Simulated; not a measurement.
# Cl2H2Ca2, r2SCAN: a self-consistent calculation at fixed positions

Program: an electronic-structure code (development build), plane waves with its own PAW datasets. The cell is strained, with displaced atoms. It was generated, and needn't be a real material.

## Input

Lengths are in Å, energies in eV and positions fractional. Keys for the starting density, mixing and convergence are left out.

```yaml
crystal:
  lattice:
    - [3.801894, -0.068515, -0.010622]
    - [-0.068515, 3.822428, 0.000134]
    - [-0.018893, 0.000238, 6.848527]
  atoms:
    - { symbol: Cl, position: [0.238308, 0.255021, 0.647153] }
    - { symbol: Cl, position: [0.728352, 0.741085, 0.354532] }
    - { symbol: H, position: [0.789237, 0.260691, 0.007857] }
    - { symbol: H, position: [0.25554, 0.746602, 0.010589] }
    - { symbol: Ca, position: [0.240365, 0.263676, 0.223072] }
    - { symbol: Ca, position: [0.745967, 0.763377, 0.799939] }
kpoints:
  mp_grid: { grid: [5, 5, 3], shift: [0.0, 0.0, 0.5] }
magnetization:
  spin_polarized: false
scf:
  occupations: { method: fermi_dirac, width: 0.0231 }
  lower_state_search: "off"
hamiltonian:
  pseudopotentials: { kind: paw }
  xc: r2scan
basis:
  ecutwfc: 500
```

## Result

- Free energy: -5852.5588 eV per cell, -975.4265 eV per atom (its zero depends on the PAW datasets)
- Energy extrapolated to zero smearing: -5852.5588 eV per cell
- Valence electrons: 36
- k-points at the start of the run: 38
- Spin: not polarised

Electrons near each atom are the smooth valence density's integral over a sphere (radii in Å: Cl 1.28, H 0.66, Ca 1.40). The spheres may overlap, only waves up to 11 Å⁻¹ are summed, and the values aren't ionic charges.

| Atom | Electrons |
|---|---|
| Cl 1 | 6.30 |
| Cl 2 | 6.31 |
| H 3 | 0.67 |
| H 4 | 0.66 |
| Ca 5 | 8.41 |
| Ca 6 | 8.37 |

Long-wave Fourier components of the smooth valence density, as its integral over the cell times exp(-iG·r), in electrons:

| h k l | d, Å | Re | Im |
|---|---|---|---|
| 0 0 1 | 6.848 | -1.31 | -0.39 |
| 0 1 0 | 3.821 | -0.51 | -0.01 |
| 1 0 0 | 3.800 | 0.14 | -0.06 |
| 0 0 2 | 3.424 | -11.2 | 1.40 |
| 0 1 -1 | 3.337 | 5.45 | -0.28 |
| 0 1 1 | 3.336 | -5.02 | 1.91 |
| 1 0 -1 | 3.331 | 5.69 | 0.64 |
| 1 0 1 | 3.315 | -4.96 | 0.97 |
| 1 -1 0 | 2.744 | 14.9 | 2.08 |
| 1 1 0 | 2.647 | -14.3 | -0.49 |
| 1 0 -2 | 2.551 | 9.62 | 1.42 |
| 1 -1 -1 | 2.551 | -2.54 | 0.21 |
| 0 1 -2 | 2.550 | 9.65 | 0.39 |
| 0 1 2 | 2.550 | -9.51 | 1.00 |

This state isn't known to be the ground state.
